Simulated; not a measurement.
# Cs2Cl6Ti2, a composed functional: a self-consistent calculation at fixed positions

Program: an electronic-structure code (development build), plane waves with its own PAW datasets. The cell is a known structure type with other elements put in, at an estimated volume. It was generated, and needn't be a real material.

## Input

Lengths are in Å, energies in eV and positions fractional. Keys for the starting density, mixing and convergence are left out.

```yaml
crystal:
  lattice:
    - [7.03960465, 0.0, 0.0]
    - [-3.51980282, 6.09647984, 0.0]
    - [0.0, 0.0, 5.97784377]
  atoms:
    - { symbol: Cs, position: [0.3333, 0.6667, 0.75] }
    - { symbol: Cs, position: [0.6666, 0.3333, 0.25] }
    - { symbol: Cl, position: [0.1566, 0.8434, 0.25] }
    - { symbol: Cl, position: [0.3132, 0.1566, 0.75] }
    - { symbol: Cl, position: [0.1566, 0.3132, 0.25] }
    - { symbol: Cl, position: [0.8434, 0.1566, 0.75] }
    - { symbol: Cl, position: [0.6868, 0.8434, 0.25] }
    - { symbol: Cl, position: [0.8434, 0.6868, 0.75] }
    - { symbol: Ti, position: [0.0, 0.0, 0.0] }
    - { symbol: Ti, position: [0.0, 0.0, 0.5] }
kpoints:
  mp_grid: { grid: [3, 3, 3], shift: [0.0, 0.0, 0.0] }
magnetization:
  spin_polarized: false
scf:
  occupations: { method: fermi_dirac }
  lower_state_search: "off"
hamiltonian:
  pseudopotentials: { kind: paw }
  xc: { exchange: { rpw86: 0.55, rpbe: 0.45 }, correlation: vwn5 }
basis:
  ecutwfc: 420
```

## Result

- Free energy: -23275.8556 eV per cell, -2327.5856 eV per atom (its zero depends on the PAW datasets)
- Energy extrapolated to zero smearing: -23275.6435 eV per cell
- Valence electrons: 84
- k-points at the start of the run: 8
- Spin: not polarised

Electrons near each atom are the smooth valence density's integral over a sphere (radii in Å: Cs 1.40, Cl 1.28, Ti 1.40). The spheres may overlap, only waves up to 11 Å⁻¹ are summed, and the values aren't ionic charges.

| Atom | Electrons |
|---|---|
| Cs 1 | 6.71 |
| Cs 2 | 6.71 |
| Cl 3 | 6.37 |
| Cl 4 | 6.37 |
| Cl 5 | 6.37 |
| Cl 6 | 6.37 |
| Cl 7 | 6.37 |
| Cl 8 | 6.37 |
| Ti 9 | 11.14 |
| Ti 10 | 11.14 |

Long-wave Fourier components of the smooth valence density, as its integral over the cell times exp(-iG·r), in electrons:

| h k l | d, Å | Re | Im |
|---|---|---|---|
| 0 1 0 | 6.096 | 22.7 | 0.00 |
| 1 0 0 | 6.096 | 22.7 | 0.00 |
| 1 -1 0 | 6.096 | 22.7 | 0.00 |
| 0 1 1 | 4.268 | -1.15 | 0.00 |
| 0 1 -1 | 4.268 | 1.15 | 0.00 |
| 1 0 1 | 4.268 | 1.15 | 0.00 |
| 1 0 -1 | 4.268 | -1.15 | 0.00 |
| 1 -1 1 | 4.268 | -1.15 | 0.00 |
| 1 -1 -1 | 4.268 | 1.15 | 0.00 |
| 1 1 0 | 3.520 | 16.0 | 0.00 |
| 1 -2 0 | 3.520 | 16.0 | 0.00 |
| 2 -1 0 | 3.520 | 16.0 | 0.00 |
| 0 2 0 | 3.048 | 1.14 | 0.00 |
| 2 0 0 | 3.048 | 1.15 | 0.00 |

This state isn't known to be the ground state.
